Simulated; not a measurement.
# Li2K2Se2, PBE with spin-orbit coupling: a self-consistent calculation at fixed positions

Program: an electronic-structure code (development build), plane waves with its own PAW datasets. The cell is strained, with displaced atoms. It was generated, and needn't be a real material.

## Input

Lengths are in Å, energies in eV and positions fractional. Keys for the starting density, mixing and convergence are left out.

```yaml
crystal:
  lattice:
    - [4.545662, 0.000817, -0.01196]
    - [0.000817, 4.56128, 0.004873]
    - [-0.019173, 0.007812, 7.299439]
  atoms:
    - { symbol: Li, position: [0.753706, 0.2483, 0.995927] }
    - { symbol: Li, position: [0.233528, 0.749252, 0.991298] }
    - { symbol: K, position: [0.247998, 0.254772, 0.639915] }
    - { symbol: K, position: [0.738675, 0.746804, 0.34756] }
    - { symbol: Se, position: [0.24529, 0.23446, 0.19556] }
    - { symbol: Se, position: [0.752491, 0.75625, 0.805332] }
kpoints:
  mp_grid: { grid: [4, 4, 3], shift: [0.0, 0.0, 0.5] }
magnetization:
  noncollinear: true
  spin_orbit: true
scf:
  occupations: { method: fermi_dirac }
hamiltonian:
  pseudopotentials: { kind: paw_fr }
  xc: pbe
basis:
  ecutwfc: 420
```

## Result

- Free energy: -14430.7615 eV per cell, -2405.1269 eV per atom (its zero depends on the PAW datasets)
- Energy extrapolated to zero smearing: -14430.7615 eV per cell
- Valence electrons: 56
- k-points at the start of the run: 26
- Spin: spinor wavefunctions, with every site's spin moment under 0.01 μB

Electrons near each atom are the smooth valence density's integral over a sphere (radii in Å: Li 1.40, K 1.40, Se 1.40). The spheres may overlap, only waves up to 11 Å⁻¹ are summed, and the values aren't ionic charges.

| Atom | Electrons |
|---|---|
| Li 1 | 2.68 |
| Li 2 | 2.68 |
| K 3 | 7.83 |
| K 4 | 7.83 |
| Se 5 | 15.03 |
| Se 6 | 15.04 |

Long-wave Fourier components of the smooth valence density, as the integral over the cell of the density times exp(-iG·r), in electrons:

| h k l | d, Å | Re | Im |
|---|---|---|---|
| 0 0 1 | 7.299 | 5.94 | -0.21 |
| 0 1 0 | 4.561 | 1.54 | 0.06 |
| 1 0 0 | 4.546 | 0.52 | 0.00 |
| 0 1 1 | 3.872 | -13.4 | -0.28 |
| 1 0 -1 | 3.868 | 14.8 | 0.21 |
| 0 1 -1 | 3.864 | 15.0 | 1.20 |
| 1 0 1 | 3.849 | -13.4 | 0.73 |
| 0 0 2 | 3.650 | -18.1 | 0.19 |
| 1 1 0 | 3.220 | -29.7 | -1.04 |
| 1 -1 0 | 3.219 | 29.8 | -0.14 |
| 1 -1 -1 | 2.951 | -1.56 | -0.18 |
| 1 1 -1 | 2.949 | 4.76 | -0.19 |
| 1 1 1 | 2.944 | 0.15 | 0.44 |
| 1 -1 1 | 2.940 | -3.30 | -0.94 |

This state isn't known to be the ground state.
